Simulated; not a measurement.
# K2NaF6Ce, PBE: a self-consistent calculation at fixed positions

Program: an electronic-structure code (development build), plane waves with its own PAW datasets. The cell is a known structure type with other elements put in, then strained and with its atoms displaced. It was generated, and needn't be a real material.

## Input

Lengths are in Å, energies in eV and positions fractional. Keys for the starting density, mixing and convergence are left out.

```yaml
crystal:
  lattice:
    - [-0.004633, 4.428673, 4.44726]
    - [4.457702, 0.007731, 4.434897]
    - [4.440478, 4.399086, 0.024954]
  atoms:
    - { symbol: K, position: [0.257837, 0.264196, 0.236013] }
    - { symbol: K, position: [0.753217, 0.745461, 0.746888] }
    - { symbol: Na, position: [0.49623, 0.507407, 0.499245] }
    - { symbol: F, position: [0.766651, 0.238799, 0.233243] }
    - { symbol: F, position: [0.245072, 0.763419, 0.23644] }
    - { symbol: F, position: [0.24048, 0.761688, 0.761651] }
    - { symbol: F, position: [0.760746, 0.241393, 0.759948] }
    - { symbol: F, position: [0.236532, 0.245118, 0.752743] }
    - { symbol: F, position: [0.759616, 0.759555, 0.232718] }
    - { symbol: Ce, position: [0.993232, 0.015198, 0.002366] }
kpoints:
  mp_grid: { grid: [4, 4, 4], shift: [0.0, 0.0, 0.0] }
magnetization:
  spin_polarized: false
scf:
  occupations: { method: fermi_dirac }
  lower_state_search: "off"
hamiltonian:
  pseudopotentials: { kind: paw }
  xc: pbe
basis:
  ecutwfc: 420
```

## Result

- Free energy: -16001.6689 eV per cell, -1600.1669 eV per atom (its zero depends on the PAW datasets)
- Energy extrapolated to zero smearing: -16001.5411 eV per cell
- Valence electrons: 81
- k-points at the start of the run: 36
- Spin: not polarised

Electrons near each atom are the smooth valence density's integral over a sphere (radii in Å: K 1.40, Na 1.40, F 0.96, Ce 1.40). The spheres may overlap, only waves up to 11 Å⁻¹ are summed, and the values aren't ionic charges.

| Atom | Electrons |
|---|---|
| K 1 | 7.80 |
| K 2 | 7.80 |
| Na 3 | 8.42 |
| F 4 | 6.77 |
| F 5 | 6.74 |
| F 6 | 6.72 |
| F 7 | 6.75 |
| F 8 | 6.75 |
| F 9 | 6.73 |
| Ce 10 | 9.96 |

Long-wave Fourier components of the smooth valence density, as its integral over the cell times exp(-iG·r), in electrons:

| h k l | d, Å | Re | Im |
|---|---|---|---|
| 1 0 0 | 5.133 | 2.90 | 0.11 |
| 1 1 1 | 5.126 | 3.42 | -0.36 |
| 0 1 0 | 5.114 | 2.01 | -0.34 |
| 0 0 1 | 5.088 | 3.84 | -0.05 |
| 0 1 1 | 4.451 | 14.9 | -1.28 |
| 1 1 0 | 4.428 | 14.8 | -0.42 |
| 1 0 1 | 4.410 | 14.8 | 0.92 |
| 1 2 1 | 3.144 | 11.1 | -2.35 |
| 1 -1 0 | 3.141 | 11.1 | 1.71 |
| 2 1 1 | 3.138 | 11.1 | -1.09 |
| 1 0 -1 | 3.135 | 11.2 | -0.03 |
| 1 1 2 | 3.125 | 11.1 | 0.97 |
| 0 1 -1 | 3.112 | 11.0 | -0.84 |
| 0 2 1 | 2.684 | -3.23 | -0.30 |

This state isn't known to be the ground state.
